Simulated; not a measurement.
# Ni2Fe2Se4, r2SCAN: a self-consistent calculation at fixed positions

Program: an electronic-structure code (development build), plane waves with its own PAW datasets. The cell is a known structure type with other elements put in, then strained and with its atoms displaced. It was generated, and needn't be a real material.

## Input

Lengths are in Å, energies in eV and positions fractional. Keys for the starting density, mixing and convergence are left out.

```yaml
crystal:
  lattice:
    - [-0.002531, 5.54059, -0.002871]
    - [5.550469, -0.002531, -0.005815]
    - [2.779697, 2.771857, -5.465202]
  atoms:
    - { symbol: Ni, position: [0.018131, 0.001704, 0.992698] }
    - { symbol: Ni, position: [0.750566, 0.249293, 0.499782] }
    - { symbol: Fe, position: [0.49933, 0.505533, 0.001975] }
    - { symbol: Fe, position: [0.255047, 0.749237, 0.497029] }
    - { symbol: Se, position: [0.370416, 0.377729, 0.745602] }
    - { symbol: Se, position: [0.613177, 0.113772, 0.249203] }
    - { symbol: Se, position: [0.873429, 0.873747, 0.751285] }
    - { symbol: Se, position: [0.131841, 0.628306, 0.24838] }
kpoints:
  mp_grid: { grid: [4, 4, 4], shift: [0.0, 0.0, 0.5] }
magnetization:
  spin_polarized: false
scf:
  occupations: { method: fermi_dirac }
  lower_state_search: "off"
hamiltonian:
  pseudopotentials: { kind: paw }
  xc: r2scan
basis:
  ecutwfc: 500
```

## Result

- Free energy: -42574.0952 eV per cell, -5321.7619 eV per atom (its zero depends on the PAW datasets)
- Energy extrapolated to zero smearing: -42573.9330 eV per cell
- Valence electrons: 132
- k-points at the start of the run: 32
- Spin: not polarised

Electrons near each atom are the smooth valence density's integral over a sphere (radii in Å: Ni 1.38, Fe 1.40, Se 1.40). The spheres may overlap, only waves up to 11 Å⁻¹ are summed, and the values aren't ionic charges.

| Atom | Electrons |
|---|---|
| Ni 1 | 17.58 |
| Ni 2 | 17.50 |
| Fe 3 | 15.60 |
| Fe 4 | 15.71 |
| Se 5 | 15.18 |
| Se 6 | 15.16 |
| Se 7 | 15.15 |
| Se 8 | 15.19 |

Long-wave Fourier components of the smooth valence density, as its integral over the cell times exp(-iG·r), in electrons:

| h k l | d, Å | Re | Im |
|---|---|---|---|
| 0 0 1 | 5.461 | -0.08 | 0.28 |
| 0 1 1 | 4.952 | 3.33 | 2.65 |
| 0 1 0 | 4.944 | 2.77 | -0.67 |
| 1 0 1 | 4.943 | 1.65 | -1.51 |
| 1 0 0 | 4.939 | 0.71 | -1.07 |
| 1 -1 0 | 3.923 | -0.09 | 0.38 |
| 1 1 1 | 3.920 | -0.21 | -1.09 |
| 1 1 2 | 3.188 | 53.5 | -45.9 |
| 1 -1 -1 | 3.187 | 51.2 | -47.3 |
| 1 -1 1 | 3.185 | 50.7 | 44.2 |
| 1 1 0 | 3.181 | 50.1 | 42.5 |
| 0 1 2 | 3.047 | 0.80 | -0.69 |
| 1 0 2 | 3.044 | 2.36 | 3.65 |
| 0 1 -1 | 3.041 | 1.68 | 2.87 |

This state isn't known to be the ground state.
